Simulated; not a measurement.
# Ir4Pb2Si4, r2SCAN: a self-consistent calculation at fixed positions

Program: an electronic-structure code (development build), plane waves with its own PAW datasets. The cell is a known structure type with other elements put in, at an estimated volume. It was generated, and needn't be a real material.

## Input

Lengths are in Å, energies in eV and positions fractional. Keys for the starting density, mixing and convergence are left out.

```yaml
crystal:
  lattice:
    - [4.13939556, 0.0, 0.0]
    - [0.0, 4.13939556, 0.0]
    - [0.0, 0.0, 9.88087616]
  atoms:
    - { symbol: Ir, position: [0.75, 0.25, 0.0] }
    - { symbol: Ir, position: [0.25, 0.75, 0.0] }
    - { symbol: Ir, position: [0.25, 0.25, 0.626] }
    - { symbol: Ir, position: [0.75, 0.75, 0.374] }
    - { symbol: Pb, position: [0.25, 0.25, 0.252] }
    - { symbol: Pb, position: [0.75, 0.75, 0.748] }
    - { symbol: Si, position: [0.75, 0.25, 0.5] }
    - { symbol: Si, position: [0.25, 0.75, 0.5] }
    - { symbol: Si, position: [0.25, 0.25, 0.867] }
    - { symbol: Si, position: [0.75, 0.75, 0.133] }
kpoints:
  mp_grid: { grid: [4, 4, 2], shift: [0.0, 0.0, 0.5] }
magnetization:
  spin_polarized: false
scf:
  occupations: { method: gaussian, width: 0.0111 }
  lower_state_search: "off"
hamiltonian:
  pseudopotentials: { kind: paw }
  xc: r2scan
basis:
  ecutwfc: 500
```

## Result

- Free energy: -74196.0649 eV per cell, -7419.6065 eV per atom (its zero depends on the PAW datasets)
- Energy extrapolated to zero smearing: -74196.0643 eV per cell
- Valence electrons: 112
- k-points at the start of the run: 6
- Spin: not polarised

Electrons near each atom are the smooth valence density's integral over a sphere (radii in Å: Ir 1.40, Pb 1.40, Si 1.40). The spheres may overlap, only waves up to 11 Å⁻¹ are summed, and the values aren't ionic charges.

| Atom | Electrons |
|---|---|
| Ir 1 | 16.18 |
| Ir 2 | 16.18 |
| Ir 3 | 16.40 |
| Ir 4 | 16.40 |
| Pb 5 | 12.03 |
| Pb 6 | 12.03 |
| Si 7 | 3.81 |
| Si 8 | 3.81 |
| Si 9 | 3.92 |
| Si 10 | 3.92 |

Long-wave Fourier components of the smooth valence density, as its integral over the cell times exp(-iG·r), in electrons:

| h k l | d, Å | Re | Im |
|---|---|---|---|
| 0 0 1 | 9.881 | 6.92 | 0.00 |
| 0 0 2 | 4.940 | 10.3 | 0.00 |
| 0 1 1 | 3.818 | 1.50 | 0.00 |
| 0 1 -1 | 3.818 | -1.50 | 0.00 |
| 1 0 1 | 3.818 | 1.50 | 0.00 |
| 1 0 -1 | 3.818 | -1.50 | 0.00 |
| 0 0 3 | 3.294 | 33.2 | 0.00 |
| 0 1 2 | 3.173 | -18.2 | 0.00 |
| 0 1 -2 | 3.173 | 18.2 | 0.00 |
| 1 0 2 | 3.173 | -18.2 | 0.00 |
| 1 0 -2 | 3.173 | 18.2 | 0.00 |
| 1 1 0 | 2.927 | -14.6 | 0.00 |
| 1 -1 0 | 2.927 | 14.6 | 0.00 |
| 1 1 1 | 2.806 | 29.1 | 0.00 |

This state isn't known to be the ground state.
